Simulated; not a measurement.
# Mn8Ba8Ge8, PBE: a self-consistent calculation at fixed positions

Program: an electronic-structure code (development build), plane waves with its own PAW datasets. The cell is disordered. It was generated, and needn't be a real material.

## Input

Lengths are in Å, energies in eV and positions fractional. Keys for the starting density, mixing and convergence are left out.

```yaml
crystal:
  lattice:
    - [8.07174, 1.747106, 1.071939]
    - [-1.045772, 9.921767, 0.123248]
    - [0.591024, 0.379506, 8.619543]
  atoms:
    - { symbol: Mn, position: [0.89656, 0.22891, 0.284073] }
    - { symbol: Mn, position: [0.417796, 0.079868, 0.143743] }
    - { symbol: Mn, position: [0.86959, 0.062122, 0.795085] }
    - { symbol: Mn, position: [0.098916, 0.579483, 0.796381] }
    - { symbol: Mn, position: [0.555341, 0.209308, 0.357991] }
    - { symbol: Mn, position: [0.070366, 0.27357, 0.975378] }
    - { symbol: Mn, position: [0.828305, 0.805912, 0.671524] }
    - { symbol: Mn, position: [0.842479, 0.489978, 0.40189] }
    - { symbol: Ba, position: [0.405613, 0.117101, 0.769178] }
    - { symbol: Ba, position: [0.172461, 0.348016, 0.523929] }
    - { symbol: Ba, position: [0.109686, 0.993686, 0.455032] }
    - { symbol: Ba, position: [0.505631, 0.787721, 0.324134] }
    - { symbol: Ba, position: [0.487978, 0.529897, 0.654202] }
    - { symbol: Ba, position: [0.652112, 0.316562, 0.983179] }
    - { symbol: Ba, position: [0.128999, 0.861576, 0.957442] }
    - { symbol: Ba, position: [0.219197, 0.516815, 0.127946] }
    - { symbol: Ge, position: [0.72438, 0.029788, 0.51959] }
    - { symbol: Ge, position: [0.106817, 0.678098, 0.500626] }
    - { symbol: Ge, position: [0.777353, 0.972458, 0.157298] }
    - { symbol: Ge, position: [0.883793, 0.706775, 0.208508] }
    - { symbol: Ge, position: [0.632121, 0.909622, 0.938426] }
    - { symbol: Ge, position: [0.843829, 0.493692, 0.711663] }
    - { symbol: Ge, position: [0.523413, 0.474724, 0.294962] }
    - { symbol: Ge, position: [0.792947, 0.664513, 0.947506] }
kpoints:
  mp_grid: { grid: [3, 2, 2], shift: [0.5, 0.0, 0.5] }
magnetization:
  spin_polarized: false
scf:
  occupations: { method: gaussian, width: 0.1219 }
  lower_state_search: "off"
hamiltonian:
  pseudopotentials: { kind: paw }
  xc: pbe
basis:
  ecutwfc: 420
```

## Result

- Free energy: -113127.1897 eV per cell, -4713.6329 eV per atom (its zero depends on the PAW datasets)
- Energy extrapolated to zero smearing: -113126.9955 eV per cell
- Valence electrons: 312
- k-points at the start of the run: 6
- Spin: not polarised

Electrons near each atom are the smooth valence density's integral over a sphere (radii in Å: Mn 1.40, Ba 1.40, Ge 1.40). The spheres may overlap, only waves up to 11 Å⁻¹ are summed, and the values aren't ionic charges.

| Atom | Electrons |
|---|---|
| Mn 1 | 13.97 |
| Mn 2 | 14.02 |
| Mn 3 | 14.03 |
| Mn 4 | 14.22 |
| Mn 5 | 14.10 |
| Mn 6 | 13.89 |
| Mn 7 | 14.11 |
| Mn 8 | 14.07 |
| Ba 9 | 7.45 |
| Ba 10 | 7.43 |
| Ba 11 | 7.44 |
| Ba 12 | 7.46 |
| Ba 13 | 7.45 |
| Ba 14 | 7.45 |
| Ba 15 | 7.43 |
| Ba 16 | 7.43 |
| Ge 17 | 12.77 |
| Ge 18 | 12.75 |
| Ge 19 | 12.76 |
| Ge 20 | 12.86 |
| Ge 21 | 12.91 |
| Ge 22 | 12.88 |
| Ge 23 | 12.85 |
| Ge 24 | 12.86 |

Long-wave Fourier components of the smooth valence density, as its integral over the cell times exp(-iG·r), in electrons:

| h k l | d, Å | Re | Im |
|---|---|---|---|
| 0 1 0 | 9.915 | -1.03 | 2.46 |
| 0 0 1 | 8.463 | 1.19 | -11.5 |
| 1 0 0 | 8.112 | 32.7 | 63.6 |
| 1 1 0 | 6.614 | -35.3 | 41.8 |
| 1 0 1 | 6.546 | 2.04 | 29.8 |
| 0 1 1 | 6.526 | -3.21 | -2.29 |
| 0 1 -1 | 6.352 | 41.3 | 5.60 |
| 1 -1 0 | 5.989 | -9.77 | -3.01 |
| 1 1 1 | 5.740 | -33.8 | -22.0 |
| 1 0 -1 | 5.347 | -2.74 | -31.3 |
| 1 -1 1 | 5.222 | 1.83 | 18.3 |
| 0 2 0 | 4.957 | 23.6 | -27.4 |
| 1 1 -1 | 4.806 | -19.3 | 5.10 |
| 1 -1 -1 | 4.612 | 19.9 | 8.13 |

This state isn't known to be the ground state.
